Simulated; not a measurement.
# Zn2Tl2, a composed functional: a self-consistent calculation at fixed positions

Program: an electronic-structure code (development build), plane waves with its own PAW datasets. The cell is a known structure type with other elements put in, at an estimated volume. It was generated, and needn't be a real material.

## Input

Lengths are in Å, energies in eV and positions fractional. Keys for the starting density, mixing and convergence are left out.

```yaml
crystal:
  lattice:
    - [4.736518, 0.0, 0.0]
    - [0.0, 4.736518, 0.0]
    - [0.0, 0.0, 3.908387]
  atoms:
    - { symbol: Zn, position: [0.0, 0.5, 0.5] }
    - { symbol: Zn, position: [0.5, 0.0, 0.5] }
    - { symbol: Tl, position: [0.5, 0.5, 0.0] }
    - { symbol: Tl, position: [0.0, 0.0, 0.0] }
kpoints:
  mp_grid: { grid: [3, 3, 3], shift: [0, 0, 0] }
magnetization:
  spin_polarized: false
scf:
  occupations: { method: gaussian, width: 0.191 }
hamiltonian:
  pseudopotentials: { kind: paw }
  xc:
    exchange: pbe
    correlation: pbe
    exx: { coeff: 0.381, omega: 0.288 }
basis:
  ecutwfc: 420
```

## Result

The hybrid ran on the mesh above. Its free energy and density were then corrected to a 4×4×5 mesh, by adding the change that a PBE run showed between the two meshes.

- Free energy: -29536.0596 eV per cell, -7384.0149 eV per atom (its zero depends on the PAW datasets)
- Valence electrons: 50
- k-points at the start of the run: 6
- Spin: not polarised

Electrons near each atom are the smooth valence density's integral over a sphere (radii in Å: Zn 1.40, Tl 1.40). The spheres may overlap, only waves up to 11 Å⁻¹ are summed, and the values aren't ionic charges.

| Atom | Electrons |
|---|---|
| Zn 1 | 10.98 |
| Zn 2 | 10.98 |
| Tl 3 | 11.31 |
| Tl 4 | 11.31 |

Long-wave Fourier components of the smooth valence density, as its integral over the cell times exp(-iG·r), in electrons:

| h k l | d, Å | Re | Im |
|---|---|---|---|
| 0 0 1 | 3.908 | -1.62 | 0.00 |
| 1 1 0 | 3.349 | -2.41 | 0.00 |
| 1 -1 0 | 3.349 | -2.41 | 0.00 |
| 1 1 1 | 2.543 | 26.6 | 0.00 |
| 1 1 -1 | 2.543 | 26.6 | 0.00 |
| 1 -1 1 | 2.543 | 26.6 | 0.00 |
| 1 -1 -1 | 2.543 | 26.6 | 0.00 |
| 0 2 0 | 2.368 | 24.8 | 0.00 |
| 2 0 0 | 2.368 | 24.8 | 0.00 |
| 0 2 1 | 2.025 | -5.19 | 0.00 |
| 0 2 -1 | 2.025 | -5.19 | 0.00 |
| 2 0 1 | 2.025 | -5.19 | 0.00 |
| 2 0 -1 | 2.025 | -5.19 | 0.00 |
| 0 0 2 | 1.954 | 20.0 | 0.00 |

This state isn't known to be the ground state.
